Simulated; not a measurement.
# S6Re6As2, PBE: a self-consistent calculation at fixed positions

Program: an electronic-structure code (development build), plane waves with its own PAW datasets. The cell is a known structure type with other elements put in, at an estimated volume. It was generated, and needn't be a real material.

## Input

Lengths are in Å, energies in eV and positions fractional. Keys for the starting density, mixing and convergence are left out.

```yaml
crystal:
  lattice:
    - [5.128158, 0.0, 0.0]
    - [0.0, 9.136298, 0.0]
    - [-0.891211, 0.0, 6.238531]
  atoms:
    - { symbol: S, position: [0.6772, 0.25, 0.4384] }
    - { symbol: S, position: [0.3228, 0.75, 0.5616] }
    - { symbol: Re, position: [0.7298, 0.5553, 0.329] }
    - { symbol: Re, position: [0.2702, 0.0553, 0.671] }
    - { symbol: Re, position: [0.2702, 0.4447, 0.671] }
    - { symbol: Re, position: [0.7298, 0.9447, 0.329] }
    - { symbol: As, position: [0.396, 0.25, 0.254] }
    - { symbol: As, position: [0.604, 0.75, 0.746] }
    - { symbol: S, position: [0.2461, 0.0858, 0.1722] }
    - { symbol: S, position: [0.7539, 0.5858, 0.8278] }
    - { symbol: S, position: [0.7539, 0.9142, 0.8278] }
    - { symbol: S, position: [0.2461, 0.4142, 0.1722] }
    - { symbol: Re, position: [0.8232, 0.25, 0.9746] }
    - { symbol: Re, position: [0.1768, 0.75, 0.0254] }
kpoints:
  mp_grid: { grid: [4, 2, 3], shift: [0.0, 0.0, 0.5] }
magnetization:
  spin_polarized: false
scf:
  occupations: { method: fermi_dirac }
  lower_state_search: "off"
hamiltonian:
  pseudopotentials: { kind: paw }
  xc: pbe
basis:
  ecutwfc: 420
```

## Result

- Free energy: -80279.6901 eV per cell, -5734.2636 eV per atom (its zero depends on the PAW datasets)
- Energy extrapolated to zero smearing: -80279.2437 eV per cell
- Valence electrons: 156
- k-points at the start of the run: 14
- Spin: not polarised

Electrons near each atom are the smooth valence density's integral over a sphere (radii in Å: S 1.32, Re 1.40, As 1.40). The spheres may overlap, only waves up to 11 Å⁻¹ are summed, and the values aren't ionic charges.

| Atom | Electrons |
|---|---|
| S 1 | 6.25 |
| S 2 | 6.25 |
| Re 3 | 12.98 |
| Re 4 | 12.98 |
| Re 5 | 12.98 |
| Re 6 | 12.98 |
| As 7 | 16.92 |
| As 8 | 16.92 |
| S 9 | 6.23 |
| S 10 | 6.23 |
| S 11 | 6.23 |
| S 12 | 6.23 |
| Re 13 | 13.05 |
| Re 14 | 13.05 |

Long-wave Fourier components of the smooth valence density, as its integral over the cell times exp(-iG·r), in electrons:

| h k l | d, Å | Re | Im |
|---|---|---|---|
| 0 0 1 | 6.239 | 0.34 | 0.00 |
| 0 1 1 | 5.152 | -18.8 | 0.00 |
| 0 1 -1 | 5.152 | 18.8 | 0.00 |
| 1 0 0 | 5.077 | -19.1 | 0.00 |
| 0 2 0 | 4.568 | -13.0 | 0.00 |
| 1 1 0 | 4.438 | -10.9 | 0.00 |
| 1 -1 0 | 4.438 | 10.9 | 0.00 |
| 1 0 -1 | 4.242 | 6.82 | 0.00 |
| 1 1 -1 | 3.848 | -3.70 | 0.00 |
| 1 -1 -1 | 3.848 | 3.70 | 0.00 |
| 1 0 1 | 3.690 | 22.6 | 0.00 |
| 0 2 1 | 3.686 | -24.0 | 0.00 |
| 0 2 -1 | 3.686 | -24.0 | 0.00 |
| 1 1 1 | 3.422 | 32.4 | 0.00 |

This state isn't known to be the ground state.
